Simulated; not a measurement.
# Tl2Ga2Se4, a composed functional: a self-consistent calculation at fixed positions

Program: an electronic-structure code (development build), plane waves with its own PAW datasets. The cell is strained, with displaced atoms. It was generated, and needn't be a real material.

## Input

Lengths are in Å, energies in eV and positions fractional. Keys for the starting density, mixing and convergence are left out.

```yaml
crystal:
  lattice:
    - [0.023621, 0.085799, 6.582876]
    - [3.971021, -3.985907, 3.252423]
    - [4.042357, 4.080865, -3.22278]
  atoms:
    - { symbol: Tl, position: [0.329416, 0.992552, 0.008092] }
    - { symbol: Tl, position: [0.73046, 0.030955, 0.082929] }
    - { symbol: Ga, position: [0.707657, 0.555269, 0.481029] }
    - { symbol: Ga, position: [0.301527, 0.486924, 0.518151] }
    - { symbol: Se, position: [0.639568, 0.52786, 0.800775] }
    - { symbol: Se, position: [0.1584, 0.193105, 0.526796] }
    - { symbol: Se, position: [0.344343, 0.562407, 0.195621] }
    - { symbol: Se, position: [0.82154, 0.892356, 0.480759] }
kpoints:
  mp_grid: { grid: [2, 2, 2], shift: [0, 0, 0] }
magnetization:
  spin_polarized: false
scf:
  occupations: { method: fermi_dirac }
hamiltonian:
  pseudopotentials: { kind: paw }
  xc: { exchange: pbesol, correlation: pbesol, exx: { coeff: 0.276 } }
basis:
  ecutwfc: 420
```

## Result

The hybrid ran on the mesh above. Its free energy and density were then corrected to a 4×3×3 mesh, by adding the change that a PBEsol run showed between the two meshes.

- Free energy: -51958.0904 eV per cell, -6494.7613 eV per atom (its zero depends on the PAW datasets)
- Valence electrons: 116
- k-points at the start of the run: 8
- Spin: not polarised

Electrons near each atom are the smooth valence density's integral over a sphere (radii in Å: Tl 1.40, Ga 1.40, Se 1.40). The spheres may overlap, only waves up to 11 Å⁻¹ are summed, and the values aren't ionic charges.

| Atom | Electrons |
|---|---|
| Tl 1 | 11.27 |
| Tl 2 | 11.33 |
| Ga 3 | 12.13 |
| Ga 4 | 12.08 |
| Se 5 | 15.19 |
| Se 6 | 14.92 |
| Se 7 | 15.16 |
| Se 8 | 14.97 |

Long-wave Fourier components of the smooth valence density, as its integral over the cell times exp(-iG·r), in electrons:

| h k l | d, Å | Re | Im |
|---|---|---|---|
| 0 0 1 | 5.781 | -21.9 | -5.07 |
| 0 1 0 | 5.647 | -12.1 | 4.84 |
| 1 0 0 | 5.186 | -15.6 | 1.41 |
| 1 1 0 | 5.102 | 5.06 | -1.27 |
| 1 0 -1 | 5.068 | -7.78 | -1.98 |
| 1 1 -1 | 5.056 | -12.3 | 1.40 |
| 0 1 -1 | 4.074 | 9.03 | 8.46 |
| 0 1 1 | 4.006 | 19.2 | -3.68 |
| 2 1 -1 | 3.291 | 16.0 | -1.78 |
| 1 0 1 | 3.240 | -23.5 | -1.36 |
| 1 1 1 | 3.202 | 29.1 | -7.05 |
| 1 -1 0 | 3.184 | 35.0 | 12.8 |
| 1 1 -2 | 3.167 | -36.0 | 3.94 |
| 1 0 -2 | 3.154 | 27.1 | -1.39 |

This state isn't known to be the ground state.
